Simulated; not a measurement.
# Ti12Ir4, PBE: a self-consistent calculation at fixed positions

Program: an electronic-structure code (development build), plane waves with its own PAW datasets. The cell is a slab in vacuum. It was generated, and needn't be a real material.

## Input

Lengths are in Å, energies in eV and positions fractional. Keys for the starting density, mixing and convergence are left out.

```yaml
crystal:
  lattice:
    - [7.158814, 0.0, 0.0]
    - [-0.086026, -5.017972, 0.0]
    - [0.0, 0.0, 23.53253766]
  atoms:
    - { symbol: Ti, position: [0.700471, 0.48105, 0.48020439] }
    - { symbol: Ti, position: [0.162822, 0.541684, 0.63675446] }
    - { symbol: Ti, position: [0.701689, 0.969164, 0.40999685] }
    - { symbol: Ti, position: [0.201178, 0.003567, 0.5607378] }
    - { symbol: Ti, position: [0.978647, 0.526625, 0.41213153] }
    - { symbol: Ti, position: [0.444266, 0.50752, 0.55637323] }
    - { symbol: Ti, position: [0.93159, 0.993526, 0.48460151] }
    - { symbol: Ti, position: [0.454015, 0.964997, 0.63879799] }
    - { symbol: Ti, position: [0.323358, 0.762826, 0.44740132] }
    - { symbol: Ti, position: [0.790795, 0.76574, 0.58863022] }
    - { symbol: Ti, position: [0.328533, 0.278708, 0.44198609] }
    - { symbol: Ti, position: [0.818179, 0.28897, 0.59669284] }
    - { symbol: Ir, position: [0.071277, 0.964605, 0.36239102] }
    - { symbol: Ir, position: [0.565898, 0.999953, 0.50810006] }
    - { symbol: Ir, position: [0.592101, 0.468751, 0.36120201] }
    - { symbol: Ir, position: [0.0876, 0.530208, 0.51690326] }
kpoints:
  mp_grid: { grid: [3, 4, 1], shift: [0.5, 0.5, 0.0] }
magnetization:
  spin_polarized: false
scf:
  occupations: { method: fermi_dirac }
  lower_state_search: "off"
hamiltonian:
  pseudopotentials: { kind: paw }
  xc: pbe
efield:
  axis: 3
  dipole_correction: true
  amplitude: -0.143
basis:
  ecutwfc: 420
```

## Result

- Free energy: -77732.5867 eV per cell, -4858.2867 eV per atom (its zero depends on the PAW datasets)
- Energy extrapolated to zero smearing: -77732.1890 eV per cell
- Valence electrons: 212
- k-points at the start of the run: 6
- Spin: not polarised

Electrons near each atom are the smooth valence density's integral over a sphere (radii in Å: Ti 1.40, Ir 1.40). The spheres may overlap, only waves up to 11 Å⁻¹ are summed, and the values aren't ionic charges.

| Atom | Electrons |
|---|---|
| Ti 1 | 11.07 |
| Ti 2 | 10.65 |
| Ti 3 | 10.99 |
| Ti 4 | 10.93 |
| Ti 5 | 10.97 |
| Ti 6 | 10.96 |
| Ti 7 | 11.12 |
| Ti 8 | 10.66 |
| Ti 9 | 11.19 |
| Ti 10 | 11.01 |
| Ti 11 | 11.02 |
| Ti 12 | 10.88 |
| Ir 13 | 15.70 |
| Ir 14 | 16.15 |
| Ir 15 | 15.66 |
| Ir 16 | 16.08 |

Long-wave Fourier components of the smooth valence density, as the integral over the cell of the density times exp(-iG·r), in electrons:

| h k l | d, Å | Re | Im |
|---|---|---|---|
| 0 0 1 | 23.532 | -179 | -6.65 |
| 0 0 2 | 11.766 | 99.9 | 8.26 |
| 0 0 3 | 7.844 | -20.5 | -3.96 |
| 1 0 0 | 7.158 | -0.28 | 1.35 |
| 1 0 1 | 6.848 | 6.74 | -4.69 |
| 1 0 -1 | 6.848 | -6.27 | 1.17 |
| 1 0 2 | 6.115 | -7.86 | 5.26 |
| 1 0 -2 | 6.115 | 6.74 | -1.17 |
| 0 0 4 | 5.883 | -22.0 | -2.30 |
| 1 0 3 | 5.287 | 3.67 | -0.88 |
| 1 0 -3 | 5.287 | 0.25 | -0.13 |
| 0 1 0 | 5.018 | -2.14 | 11.2 |
| 0 1 1 | 4.908 | -0.01 | -9.57 |
| 0 1 -1 | 4.908 | 3.72 | -8.59 |

This state isn't known to be the ground state.
